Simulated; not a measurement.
# N12Cs2W2, a composed functional: a self-consistent calculation at fixed positions

Program: an electronic-structure code (development build), plane waves with its own PAW datasets. The cell is a known structure type with other elements put in, at an estimated volume. It was generated, and needn't be a real material.

## Input

Lengths are in Å, energies in eV and positions fractional. Keys for the starting density, mixing and convergence are left out.

```yaml
crystal:
  lattice:
    - [0.0, 5.0883438, 0.0]
    - [4.86436665, -2.5441724, 0.0]
    - [2.77865246, 2.5441724, -9.64309167]
  atoms:
    - { symbol: "N", position: [0.8013, 0.7644, 0.8964] }
    - { symbol: "N", position: [0.9333, 0.7356, 0.6036] }
    - { symbol: "N", position: [0.1987, 0.2356, 0.1036] }
    - { symbol: "N", position: [0.0667, 0.2644, 0.3964] }
    - { symbol: "N", position: [0.3606, 0.2305, 0.8413] }
    - { symbol: "N", position: [0.9714, 0.2695, 0.6587] }
    - { symbol: "N", position: [0.6394, 0.7695, 0.1587] }
    - { symbol: "N", position: [0.0286, 0.7305, 0.3413] }
    - { symbol: Cs, position: [0.3692, 0.75, 0.75] }
    - { symbol: Cs, position: [0.6308, 0.25, 0.25] }
    - { symbol: W, position: [0.0, 0.0, 0.0] }
    - { symbol: W, position: [0.0, 0.5, 0.5] }
    - { symbol: "N", position: [0.8348, 0.2283, 0.9597] }
    - { symbol: "N", position: [0.5662, 0.2717, 0.5403] }
    - { symbol: "N", position: [0.1652, 0.7717, 0.0403] }
    - { symbol: "N", position: [0.4338, 0.7283, 0.4597] }
kpoints:
  mp_grid: { grid: [4, 4, 2], shift: [0.0, 0.0, 0.0] }
magnetization:
  spin_polarized: false
scf:
  occupations: { method: fermi_dirac, width: 0.0164 }
  lower_state_search: "off"
hamiltonian:
  pseudopotentials: { kind: paw }
  xc:
    exchange: { pbe: { weight: 1.0, kappa: 0.995, mu: 0.1554 } }
    correlation: pbesol
basis:
  ecutwfc: 420
```

## Result

- Free energy: -36389.7930 eV per cell, -2274.3621 eV per atom (its zero depends on the PAW datasets)
- Energy extrapolated to zero smearing: -36389.7856 eV per cell
- Valence electrons: 106
- k-points at the start of the run: 20
- Spin: not polarised

Electrons near each atom are the smooth valence density's integral over a sphere (radii in Å: N 1.02, Cs 1.40, W 1.40). The spheres may overlap, only waves up to 11 Å⁻¹ are summed, and the values aren't ionic charges.

| Atom | Electrons |
|---|---|
| N 1 | 4.51 |
| N 2 | 4.51 |
| N 3 | 4.51 |
| N 4 | 4.51 |
| N 5 | 4.51 |
| N 6 | 4.51 |
| N 7 | 4.51 |
| N 8 | 4.51 |
| Cs 9 | 6.74 |
| Cs 10 | 6.74 |
| W 11 | 14.40 |
| W 12 | 14.40 |
| N 13 | 4.52 |
| N 14 | 4.52 |
| N 15 | 4.52 |
| N 16 | 4.52 |

Long-wave Fourier components of the smooth valence density, as its integral over the cell times exp(-iG·r), in electrons:

| h k l | d, Å | Re | Im |
|---|---|---|---|
| 0 0 2 | 4.822 | 21.9 | 0.00 |
| 0 1 1 | 4.754 | 22.2 | 0.00 |
| 1 -1 0 | 4.486 | -2.60 | 0.00 |
| 1 0 1 | 4.486 | 2.60 | 0.00 |
| 1 0 0 | 4.232 | 22.0 | 0.00 |
| 1 -1 1 | 4.232 | 22.0 | 0.00 |
| 1 -1 -1 | 3.921 | 24.2 | 0.00 |
| 1 0 2 | 3.921 | 24.2 | 0.00 |
| 0 1 -1 | 3.812 | 23.7 | 0.00 |
| 1 0 -1 | 3.461 | -0.81 | 0.00 |
| 1 -1 2 | 3.461 | 0.81 | 0.00 |
| 1 0 3 | 3.132 | 0.81 | 0.00 |
| 1 -1 -2 | 3.132 | -0.81 | 0.00 |
| 0 1 3 | 3.076 | 19.2 | 0.00 |

This state isn't known to be the ground state.
